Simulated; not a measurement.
# F4Cs2Ag, LDA with spin-orbit coupling: a self-consistent calculation at fixed positions

Program: an electronic-structure code (development build), plane waves with its own PAW datasets. The cell is strained, with displaced atoms. It was generated, and needn't be a real material.

## Input

Lengths are in Å, energies in eV and positions fractional. Keys for the starting density, mixing and convergence are left out.

```yaml
crystal:
  lattice:
    - [0.000783, 4.641014, 0.008315]
    - [4.62527, 0.000783, -0.012652]
    - [2.332624, 2.308018, -7.181837]
  atoms:
    - { symbol: F, position: [0.137998, 0.139192, 0.689259] }
    - { symbol: F, position: [0.895387, 0.86449, 0.285529] }
    - { symbol: Cs, position: [0.384868, 0.320571, 0.269508] }
    - { symbol: Cs, position: [0.667457, 0.649609, 0.685668] }
    - { symbol: F, position: [0.506145, 0.991304, 0.00574] }
    - { symbol: F, position: [0.037147, 0.46557, 0.012287] }
    - { symbol: Ag, position: [0.034965, 0.961569, 0.985702] }
kpoints:
  mp_grid: { grid: [4, 4, 3], shift: [0.5, 0.0, 0.0] }
magnetization:
  noncollinear: true
  spin_orbit: true
scf:
  occupations: { method: fermi_dirac }
hamiltonian:
  pseudopotentials: { kind: paw_fr }
  xc: lda
basis:
  ecutwfc: 420
```

## Result

- Free energy: -21656.5994 eV per cell, -3093.7999 eV per atom (its zero depends on the PAW datasets)
- Energy extrapolated to zero smearing: -21656.5470 eV per cell
- Valence electrons: 65
- k-points at the start of the run: 24
- Spin: spinor wavefunctions, with every site's spin moment under 0.01 μB

Electrons near each atom are the smooth valence density's integral over a sphere (radii in Å: F 0.96, Cs 1.40, Ag 1.40). The spheres may overlap, only waves up to 11 Å⁻¹ are summed, and the values aren't ionic charges.

| Atom | Electrons |
|---|---|
| F 1 | 6.62 |
| F 2 | 6.62 |
| Cs 3 | 6.68 |
| Cs 4 | 6.66 |
| F 5 | 6.61 |
| F 6 | 6.61 |
| Ag 7 | 17.85 |

Long-wave Fourier components of the smooth valence density, as its integral over the cell times exp(-iG·r), in electrons:

| h k l | d, Å | Re | Im |
|---|---|---|---|
| 0 0 1 | 7.180 | 23.2 | -0.10 |
| 1 0 0 | 4.421 | 17.5 | -4.47 |
| 1 0 1 | 4.411 | 14.5 | -3.42 |
| 0 1 1 | 4.410 | 14.2 | 3.01 |
| 0 1 0 | 4.396 | 18.0 | 2.02 |
| 0 0 2 | 3.590 | 9.03 | -2.32 |
| 1 0 -1 | 3.338 | 9.04 | -5.11 |
| 0 1 2 | 3.335 | 7.06 | 5.72 |
| 1 0 2 | 3.326 | 8.28 | -1.90 |
| 0 1 -1 | 3.317 | 9.75 | 1.50 |
| 1 1 1 | 3.277 | 19.9 | 2.21 |
| 1 -1 0 | 3.276 | 19.2 | -5.72 |
| 1 -1 -1 | 2.987 | -2.81 | -3.55 |
| 1 1 2 | 2.982 | -5.47 | 3.28 |

This state isn't known to be the ground state.
